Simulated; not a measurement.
# Se4Ho2Rb2, r2SCAN +U: a self-consistent calculation at fixed positions

Program: an electronic-structure code (development build), plane waves with its own PAW datasets. The cell is strained, with displaced atoms. It was generated, and needn't be a real material.

## Input

Lengths are in Å, energies in eV and positions fractional. Keys for the starting density, mixing and convergence are left out.

```yaml
crystal:
  lattice:
    - [6.233498, 3.559261, 0.065397]
    - [-2.0831, 3.568384, -0.069016]
    - [2.204384, 1.109418, 7.682167]
  atoms:
    - { symbol: Se, position: [0.274227, 0.498076, 0.69635] }
    - { symbol: Se, position: [0.764076, 0.020145, 0.693727] }
    - { symbol: Se, position: [0.239669, 0.993816, 0.299666] }
    - { symbol: Se, position: [0.727622, 0.492796, 0.308456] }
    - { symbol: Ho, position: [0.99519, 0.507273, 0.498621] }
    - { symbol: Ho, position: [0.501846, 0.002138, 0.495133] }
    - { symbol: Rb, position: [0.007014, 0.994212, 0.995306] }
    - { symbol: Rb, position: [0.50127, 0.500945, 0.996467] }
kpoints:
  mp_grid: { grid: [3, 4, 3], shift: [0.5, 0.0, 0.5] }
magnetization:
  spin_polarized: true
scf:
  occupations: { method: fermi_dirac }
hamiltonian:
  pseudopotentials: { kind: paw }
  xc: r2scan
  hubbard:
    projectors: all-electron-ortho-atomic
    sites: [{ species: Ho, l: f, u_eff: 6.64 }]
basis:
  ecutwfc: 500
```

## Result

- Free energy: -51147.7826 eV per cell, -6393.4728 eV per atom (its zero depends on the PAW datasets)
- Energy extrapolated to zero smearing: -51147.7826 eV per cell
- Valence electrons: 124
- k-points at the start of the run: 19
- Spin: collinear
- Total spin moment of the cell: about 0.0 μB

Electrons near each atom are the smooth valence density's integral over a sphere (radii in Å: Se 1.40, Ho 1.40, Rb 1.40). The spheres may overlap, only waves up to 11 Å⁻¹ are summed, and the values aren't ionic charges. The spin moments are the program's own, from other spheres that don't overlap.

| Atom | Electrons | Spin moment, μB |
|---|---|---|
| Se 1 | 15.21 | -0.01 |
| Se 2 | 15.22 | 0.01 |
| Se 3 | 15.20 | 0.01 |
| Se 4 | 15.25 | -0.01 |
| Ho 5 | 18.67 | -4.02 |
| Ho 6 | 18.74 | 4.02 |
| Rb 7 | 7.49 | 0.00 |
| Rb 8 | 7.50 | 0.00 |

Long-wave Fourier components of the smooth valence density, as the integral over the cell of the density times exp(-iG·r), in electrons:

| h k l | d, Å | Re | Im |
|---|---|---|---|
| 0 0 1 | 7.656 | -43.1 | -0.39 |
| 1 0 0 | 6.815 | -2.09 | 0.49 |
| 1 0 1 | 6.136 | 0.35 | -1.42 |
| 1 0 -1 | 4.444 | 1.01 | -2.33 |
| 0 1 0 | 4.130 | -0.08 | -1.13 |
| 1 0 2 | 3.901 | 0.65 | 0.77 |
| 0 0 2 | 3.828 | 2.46 | 1.52 |
| 0 1 -1 | 3.687 | -1.08 | 1.07 |
| 0 1 1 | 3.585 | 1.97 | -0.30 |
| 2 0 1 | 3.555 | -13.6 | -1.45 |
| 1 1 0 | 3.534 | -11.6 | 0.36 |
| 1 -1 0 | 3.530 | -16.4 | -1.67 |
| 1 -1 1 | 3.468 | -6.93 | 1.53 |
| 2 0 0 | 3.408 | -7.59 | 0.86 |

This state isn't known to be the ground state. An open f shell has many self-consistent states, and a run often ends in a higher one.
